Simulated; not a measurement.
# WSr2O6Co, PBEsol: a self-consistent calculation at fixed positions

Program: an electronic-structure code (development build), plane waves with its own PAW datasets. The cell is strained, with displaced atoms. It was generated, and needn't be a real material.

## Input

Lengths are in Å, energies in eV and positions fractional. Keys for the starting density, mixing and convergence are left out.

```yaml
crystal:
  lattice:
    - [-0.053143, 3.880687, 3.908121]
    - [3.83192, -0.117217, 3.972195]
    - [3.831381, 3.944221, -0.116678]
  atoms:
    - { symbol: W, position: [0.010427, 0.006178, 0.988539] }
    - { symbol: Sr, position: [0.253635, 0.245622, 0.256285] }
    - { symbol: Sr, position: [0.726679, 0.761477, 0.72522] }
    - { symbol: O, position: [0.748378, 0.242976, 0.235199] }
    - { symbol: O, position: [0.267578, 0.736506, 0.254285] }
    - { symbol: O, position: [0.276867, 0.719313, 0.736161] }
    - { symbol: O, position: [0.741874, 0.239048, 0.737841] }
    - { symbol: O, position: [0.259624, 0.222266, 0.748123] }
    - { symbol: O, position: [0.737503, 0.709387, 0.255419] }
    - { symbol: Co, position: [0.5534, 0.490432, 0.513085] }
kpoints:
  mp_grid: { grid: [4, 4, 4], shift: [0.0, 0.5, 0.5] }
magnetization:
  spin_polarized: false
scf:
  occupations: { method: fermi_dirac }
  lower_state_search: "off"
hamiltonian:
  pseudopotentials: { kind: paw }
  xc: pbesol
basis:
  ecutwfc: 420
```

## Result

- Free energy: -25704.5067 eV per cell, -2570.4507 eV per atom (its zero depends on the PAW datasets)
- Energy extrapolated to zero smearing: -25704.4240 eV per cell
- Valence electrons: 87
- k-points at the start of the run: 32
- Spin: not polarised

Electrons near each atom are the smooth valence density's integral over a sphere (radii in Å: W 1.40, Sr 1.40, O 0.95, Co 1.39). The spheres may overlap, only waves up to 11 Å⁻¹ are summed, and the values aren't ionic charges.

| Atom | Electrons |
|---|---|
| W 1 | 13.03 |
| Sr 2 | 8.05 |
| Sr 3 | 8.08 |
| O 4 | 5.73 |
| O 5 | 5.61 |
| O 6 | 5.72 |
| O 7 | 5.80 |
| O 8 | 5.72 |
| O 9 | 5.75 |
| Co 10 | 18.76 |

Long-wave Fourier components of the smooth valence density, as its integral over the cell times exp(-iG·r), in electrons:

| h k l | d, Å | Re | Im |
|---|---|---|---|
| 0 1 0 | 4.618 | -5.07 | -1.34 |
| 0 0 1 | 4.617 | -6.54 | 1.80 |
| 1 0 0 | 4.524 | -7.42 | 4.11 |
| 1 1 1 | 4.442 | -3.89 | 4.64 |
| 1 1 0 | 3.995 | 21.0 | -6.66 |
| 1 0 1 | 3.968 | 20.3 | -6.94 |
| 0 1 1 | 3.858 | 21.1 | 0.55 |
| 0 1 -1 | 2.881 | 19.1 | -1.91 |
| 1 0 -1 | 2.795 | 18.3 | -3.09 |
| 1 -1 0 | 2.786 | 17.6 | -3.27 |
| 1 2 1 | 2.756 | 18.6 | -7.72 |
| 2 1 1 | 2.753 | 15.5 | -8.77 |
| 1 1 2 | 2.747 | 16.9 | -4.57 |
| 1 1 -1 | 2.436 | -4.05 | 1.32 |

This state isn't known to be the ground state.
